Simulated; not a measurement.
# VC6O6, BLYP: a self-consistent calculation at fixed positions

Program: an electronic-structure code (development build), plane waves with its own PAW datasets. The system is an isolated atom, molecule or cluster in a periodic box.

## Input

Lengths are in Å, energies in eV and positions fractional. Keys for the starting density, mixing and convergence are left out.

```yaml
crystal:
  lattice:
    - [14.432788, 0.0, 0.0]
    - [0.0, 13.113412, 0.0]
    - [0.0, 0.0, 13.026448]
  atoms:
    - { symbol: V, position: [0.49959161, 0.498509179, 0.496715396] }
    - { symbol: C, position: [0.526082036, 0.394381252, 0.634831653] }
    - { symbol: O, position: [0.539284388, 0.337408983, 0.700767517] }
    - { symbol: C, position: [0.348289487, 0.50390198, 0.538187021] }
    - { symbol: O, position: [0.270075075, 0.501972264, 0.559475869] }
    - { symbol: C, position: [0.473976475, 0.601673234, 0.366915633] }
    - { symbol: O, position: [0.459755025, 0.659204508, 0.299232483] }
    - { symbol: C, position: [0.647649944, 0.494992988, 0.462367091] }
    - { symbol: O, position: [0.729924925, 0.491172074, 0.441697904] }
    - { symbol: C, position: [0.474166073, 0.365497681, 0.397775896] }
    - { symbol: O, position: [0.457553064, 0.297248064, 0.345814352] }
    - { symbol: C, position: [0.526481895, 0.633243549, 0.602368658] }
    - { symbol: O, position: [0.535406439, 0.702751936, 0.655278896] }
kpoints:
  mp_grid: { grid: [1, 1, 1], shift: [0.0, 0.0, 0.0] }
magnetization:
  spin_polarized: false
scf:
  occupations: { method: gaussian, width: 0.171 }
  lower_state_search: "off"
hamiltonian:
  pseudopotentials: { kind: paw }
  xc: blyp
basis:
  ecutwfc: 420
```

## Result

- Free energy: -7840.0390 eV per cell, -603.0799 eV per atom (its zero depends on the PAW datasets)
- Energy extrapolated to zero smearing: -7839.9489 eV per cell
- Valence electrons: 73
- k-points at the start of the run: 1
- Spin: not polarised

Electrons near each atom are the smooth valence density's integral over a sphere (radii in Å: V 1.40, C 1.06, O 0.95). The spheres may overlap, only waves up to 11 Å⁻¹ are summed, and the values aren't ionic charges.

| Atom | Electrons |
|---|---|
| V 1 | 12.20 |
| C 2 | 4.68 |
| O 3 | 5.94 |
| C 4 | 4.64 |
| O 5 | 5.93 |
| C 6 | 4.58 |
| O 7 | 5.90 |
| C 8 | 4.38 |
| O 9 | 5.83 |
| C 10 | 4.74 |
| O 11 | 5.96 |
| C 12 | 4.70 |
| O 13 | 5.95 |

Long-wave Fourier components of the smooth valence density, as its integral over the cell times exp(-iG·r), in electrons:

| h k l | d, Å | Re | Im |
|---|---|---|---|
| 1 0 0 | 14.433 | -56.9 | -0.33 |
| 0 1 0 | 13.113 | -53.0 | -0.55 |
| 0 0 1 | 13.026 | -52.6 | -0.21 |
| 1 1 0 | 9.706 | 38.3 | 0.43 |
| 1 -1 0 | 9.706 | 38.0 | -0.08 |
| 1 0 1 | 9.670 | 37.3 | 0.38 |
| 1 0 -1 | 9.670 | 39.6 | -0.01 |
| 0 1 1 | 9.242 | 42.0 | 0.81 |
| 0 1 -1 | 9.242 | 41.9 | 0.14 |
| 1 1 1 | 7.783 | -30.6 | -0.58 |
| 1 1 -1 | 7.783 | -25.7 | -0.05 |
| 1 -1 1 | 7.783 | -31.1 | -0.32 |
| 1 -1 -1 | 7.783 | -27.0 | 0.57 |
| 2 0 0 | 7.216 | 32.1 | 0.49 |

This state isn't known to be the ground state.
